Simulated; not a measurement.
# TaF3, PBE: a self-consistent calculation at fixed positions

Program: an electronic-structure code (development build), plane waves with its own PAW datasets. The cell is a known structure type with other elements put in, at an estimated volume, with no exact symmetry. It was generated, and needn't be a real material.

## Input

Lengths are in Å, energies in eV and positions fractional. Keys for the starting density, mixing and convergence are left out.

```yaml
crystal:
  lattice:
    - [3.88152836, -0.03263163, 0.00636175]
    - [-0.03263163, 3.86063275, 0.00110518]
    - [0.00636175, 0.00110518, 3.97786524]
  atoms:
    - { symbol: Ta, position: [0.988993, 0.010286, 0.000291] }
    - { symbol: F, position: [0.500119, 0.005025, 0.011241] }
    - { symbol: F, position: [0.998005, 0.509703, 0.957932] }
    - { symbol: F, position: [0.017178, 0.008152, 0.501546] }
kpoints:
  mp_grid: { grid: [5, 5, 5], shift: [0.5, 0.0, 0.5] }
magnetization:
  spin_polarized: false
scf:
  occupations: { method: fermi_dirac, width: 0.0368 }
  lower_state_search: "off"
hamiltonian:
  pseudopotentials: { kind: paw }
  xc: pbe
basis:
  ecutwfc: 420
```

## Result

- Free energy: -12357.6995 eV per cell, -3089.4249 eV per atom (its zero depends on the PAW datasets)
- Energy extrapolated to zero smearing: -12357.6929 eV per cell
- Valence electrons: 34
- k-points at the start of the run: 63
- Spin: not polarised

Electrons near each atom are the smooth valence density's integral over a sphere (radii in Å: Ta 1.40, F 0.96). The spheres may overlap, only waves up to 11 Å⁻¹ are summed, and the values aren't ionic charges.

| Atom | Electrons |
|---|---|
| Ta 1 | 12.20 |
| F 2 | 6.85 |
| F 3 | 6.85 |
| F 4 | 6.81 |

Long-wave Fourier components of the smooth valence density, as its integral over the cell times exp(-iG·r), in electrons:

| h k l | d, Å | Re | Im |
|---|---|---|---|
| 0 0 1 | 3.978 | 14.3 | 1.21 |
| 1 0 0 | 3.881 | 14.3 | 0.00 |
| 0 1 0 | 3.860 | 14.3 | -0.67 |
| 1 0 1 | 2.782 | 0.65 | 2.83 |
| 1 0 -1 | 2.773 | 0.67 | -0.71 |
| 0 1 1 | 2.771 | 0.89 | -1.67 |
| 0 1 -1 | 2.769 | 1.07 | 1.71 |
| 1 -1 0 | 2.760 | 0.76 | -0.03 |
| 1 1 0 | 2.714 | 0.66 | -0.37 |
| 1 -1 1 | 2.270 | -8.75 | -0.41 |
| 1 -1 -1 | 2.266 | -8.90 | 1.22 |
| 1 1 1 | 2.245 | -8.75 | 0.27 |
| 1 1 -1 | 2.239 | -8.66 | 1.89 |
| 0 0 2 | 1.989 | 14.9 | 1.35 |

This state isn't known to be the ground state.
